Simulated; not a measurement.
# NdMn2Si2, PBE: a self-consistent calculation at fixed positions

Program: an electronic-structure code (development build), plane waves with its own PAW datasets. The cell is strained, with displaced atoms. It was generated, and needn't be a real material.

## Input

Lengths are in Å, energies in eV and positions fractional. Keys for the starting density, mixing and convergence are left out.

```yaml
crystal:
  lattice:
    - [-0.160836, 4.068764, -0.01314]
    - [4.137229, -0.160836, 0.142503]
    - [1.800751, 1.971248, -5.08856]
  atoms:
    - { symbol: Nd, position: [0.953307, 0.997384, 0.051784] }
    - { symbol: Mn, position: [0.739781, 0.212956, 0.551661] }
    - { symbol: Mn, position: [0.247988, 0.756118, 0.517084] }
    - { symbol: Si, position: [0.343435, 0.310236, 0.239113] }
    - { symbol: Si, position: [0.597274, 0.597462, 0.738026] }
kpoints:
  mp_grid: { grid: [5, 5, 4], shift: [0.0, 0.0, 0.5] }
magnetization:
  spin_polarized: true
scf:
  occupations: { method: fermi_dirac, width: 0.0238 }
hamiltonian:
  pseudopotentials: { kind: paw }
  xc: pbe
basis:
  ecutwfc: 420
```

## Result

- Free energy: -16401.4036 eV per cell, -3280.2807 eV per atom (its zero depends on the PAW datasets)
- Energy extrapolated to zero smearing: -16401.3996 eV per cell
- Valence electrons: 52
- k-points at the start of the run: 50
- Spin: collinear
- Total spin moment of the cell: about 0.5 μB

Electrons near each atom are the smooth valence density's integral over a sphere (radii in Å: Nd 1.40, Mn 1.40, Si 1.40). The spheres may overlap, only waves up to 11 Å⁻¹ are summed, and the values aren't ionic charges. The spin moments are the program's own, from other spheres that don't overlap.

| Atom | Electrons | Spin moment, μB |
|---|---|---|
| Nd 1 | 11.62 | -3.10 |
| Mn 2 | 14.71 | 1.87 |
| Mn 3 | 14.69 | 1.93 |
| Si 4 | 3.59 | -0.07 |
| Si 5 | 3.86 | -0.06 |

Long-wave Fourier components of the smooth valence density, as its integral over the cell times exp(-iG·r), in electrons:

| h k l | d, Å | Re | Im |
|---|---|---|---|
| 0 0 1 | 5.144 | -15.6 | 2.23 |
| 0 1 0 | 3.921 | 9.66 | -0.27 |
| 1 0 1 | 3.779 | 3.96 | -0.62 |
| 1 0 0 | 3.773 | 4.93 | 1.92 |
| 0 1 1 | 3.735 | 4.69 | -3.51 |
| 1 -1 0 | 3.011 | -12.2 | 2.79 |
| 1 1 1 | 2.785 | -12.4 | 2.46 |
| 0 1 -1 | 2.732 | 2.22 | 0.81 |
| 1 -1 1 | 2.661 | 23.4 | -5.33 |
| 1 0 2 | 2.623 | 9.32 | -2.92 |
| 1 0 -1 | 2.616 | 7.84 | 3.89 |
| 0 0 2 | 2.572 | 19.4 | -11.1 |
| 0 1 2 | 2.549 | 3.42 | -2.18 |
| 1 -1 -1 | 2.540 | 22.6 | 5.78 |

This state isn't known to be the ground state. An open f shell has many self-consistent states, and a run often ends in a higher one.
